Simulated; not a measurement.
# KGdS2, HSE06: a self-consistent calculation at fixed positions

Program: an electronic-structure code (development build), plane waves with its own PAW datasets. The cell is a known structure type with other elements put in, at an estimated volume. It was generated, and needn't be a real material.

## Input

Lengths are in Å, energies in eV and positions fractional. Keys for the starting density, mixing and convergence are left out.

```yaml
crystal:
  lattice:
    - [2.079597, 3.601965, 0.0]
    - [-2.079597, 3.601965, 0.0]
    - [0.0, -2.40131, 7.37006]
  atoms:
    - { symbol: K, position: [0.0, 0.0, 0.0], spin: 0.0 }
    - { symbol: Gd, position: [0.5, 0.5, 0.5], spin: 7.0 }
    - { symbol: S, position: [0.2352, 0.2352, 0.7056], spin: 0.0 }
    - { symbol: S, position: [0.7648, 0.7648, 0.2944], spin: 0.0 }
kpoints:
  mp_grid: { grid: [3, 3, 1], shift: [0, 0, 0] }
magnetization:
  spin_polarized: true
scf:
  occupations: { method: gaussian, width: 0.243 }
hamiltonian:
  pseudopotentials: { kind: paw }
  xc: hse06
basis:
  ecutwfc: 420
```

## Result

The hybrid ran on the mesh above. Its free energy and density were then corrected to a 5×5×3 mesh, by adding the change that a PBE run showed between the two meshes.

- Free energy: -12686.7886 eV per cell, -3171.6971 eV per atom (its zero depends on the PAW datasets)
- Valence electrons: 39
- k-points at the start of the run: 4
- Spin: collinear
- Total spin moment of the cell: about 7.0 μB

Electrons near each atom are the smooth valence density's integral over a sphere (radii in Å: K 1.40, Gd 1.40, S 1.32). The spheres may overlap, only waves up to 11 Å⁻¹ are summed, and the values aren't ionic charges. The spin moments are the program's own, from other spheres that don't overlap.

| Atom | Electrons | Spin moment, μB |
|---|---|---|
| K 1 | 7.84 | 0.00 |
| Gd 2 | 15.52 | 7.00 |
| S 3 | 5.38 | -0.03 |
| S 4 | 5.38 | -0.03 |

Long-wave Fourier components of the smooth valence density, as its integral over the cell times exp(-iG·r), in electrons:

| h k l | d, Å | Re | Im |
|---|---|---|---|
| 0 0 1 | 7.370 | -11.0 | 0.00 |
| 0 0 2 | 3.685 | 11.8 | 0.00 |
| 1 1 -1 | 3.555 | -5.26 | 0.00 |
| 0 1 0 | 3.555 | -5.26 | 0.00 |
| 1 0 0 | 3.555 | -5.26 | 0.00 |
| 0 1 -1 | 3.425 | 10.6 | 0.00 |
| 1 0 -1 | 3.425 | 10.6 | 0.00 |
| 1 1 0 | 3.425 | 10.6 | 0.00 |
| 1 1 -2 | 3.018 | 20.6 | 0.00 |
| 0 1 1 | 3.018 | 20.6 | 0.00 |
| 1 0 1 | 3.018 | 20.6 | 0.00 |
| 0 1 -2 | 2.793 | -2.89 | 0.00 |
| 1 0 -2 | 2.793 | -2.89 | 0.00 |
| 1 1 1 | 2.793 | -2.89 | 0.00 |

This state isn't known to be the ground state.
